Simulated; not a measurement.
# O9P3KNi, a composed functional: a self-consistent calculation at fixed positions

Program: an electronic-structure code (development build), plane waves with its own PAW datasets. The cell is disordered. It was generated, and needn't be a real material.

## Input

Lengths are in Å, energies in eV and positions fractional. Keys for the starting density, mixing and convergence are left out.

```yaml
crystal:
  lattice:
    - [6.21261, -0.370963, 0.459051]
    - [-0.204073, 6.375884, 0.924833]
    - [0.49677, 1.563983, 5.710168]
  atoms:
    - { symbol: O, position: [0.7572, 0.713732, 0.80923] }
    - { symbol: O, position: [0.812793, 0.335525, 0.210532] }
    - { symbol: O, position: [0.26013, 0.841435, 0.073164] }
    - { symbol: P, position: [0.669416, 0.071076, 0.610326] }
    - { symbol: P, position: [0.022421, 0.994915, 0.805259] }
    - { symbol: P, position: [0.827401, 0.698366, 0.257916] }
    - { symbol: O, position: [0.049387, 0.410714, 0.384313] }
    - { symbol: O, position: [0.952314, 0.996675, 0.36139] }
    - { symbol: O, position: [0.400347, 0.188943, 0.905777] }
    - { symbol: K, position: [0.318444, 0.674067, 0.612351] }
    - { symbol: O, position: [0.401414, 0.185668, 0.24965] }
    - { symbol: O, position: [0.585036, 0.933806, 0.050513] }
    - { symbol: O, position: [0.538875, 0.398191, 0.380612] }
    - { symbol: Ni, position: [0.814361, 0.35513, 0.796409] }
kpoints:
  mp_grid: { grid: [3, 3, 4], shift: [0.5, 0.0, 0.0] }
magnetization:
  spin_polarized: false
scf:
  occupations: { method: gaussian, width: 0.0819 }
  lower_state_search: "off"
hamiltonian:
  pseudopotentials: { kind: paw }
  xc: { exchange: { b88: 0.41, rpbe: 0.59 }, correlation: lda }
basis:
  ecutwfc: 420
```

## Result

- Free energy: -14920.0042 eV per cell, -1065.7146 eV per atom (its zero depends on the PAW datasets)
- Energy extrapolated to zero smearing: -14919.9765 eV per cell
- Valence electrons: 96
- k-points at the start of the run: 19
- Spin: not polarised

Electrons near each atom are the smooth valence density's integral over a sphere (radii in Å: O 0.95, P 1.39, K 1.40, Ni 1.38). The spheres may overlap, only waves up to 11 Å⁻¹ are summed, and the values aren't ionic charges.

| Atom | Electrons |
|---|---|
| O 1 | 5.38 |
| O 2 | 5.26 |
| O 3 | 5.25 |
| P 4 | 3.90 |
| P 5 | 3.86 |
| P 6 | 3.78 |
| O 7 | 5.27 |
| O 8 | 5.31 |
| O 9 | 5.23 |
| K 10 | 7.81 |
| O 11 | 5.18 |
| O 12 | 5.30 |
| O 13 | 5.30 |
| Ni 14 | 16.88 |

Long-wave Fourier components of the smooth valence density, as the integral over the cell of the density times exp(-iG·r), in electrons:

| h k l | d, Å | Re | Im |
|---|---|---|---|
| 1 0 0 | 6.113 | 0.46 | 17.1 |
| 0 1 0 | 5.855 | -3.02 | -13.2 |
| 0 0 1 | 5.362 | 3.93 | 3.77 |
| 0 1 1 | 5.149 | 8.49 | -6.09 |
| 1 -1 0 | 4.580 | -16.8 | -8.74 |
| 1 0 1 | 4.462 | -15.6 | 6.71 |
| 1 1 1 | 4.035 | 0.13 | -2.37 |
| 1 1 0 | 3.947 | 6.50 | -9.94 |
| 1 -1 -1 | 3.848 | -4.92 | -0.68 |
| 1 0 -1 | 3.704 | 5.64 | 1.65 |
| 0 1 -1 | 3.330 | 9.20 | 6.67 |
| 1 -1 1 | 3.205 | -8.31 | -16.8 |
| 0 2 1 | 3.178 | -5.29 | -1.48 |
| 2 0 0 | 3.056 | -8.89 | 19.6 |

This state isn't known to be the ground state. Spin polarisation was switched off, and a magnetic state may lie much lower.
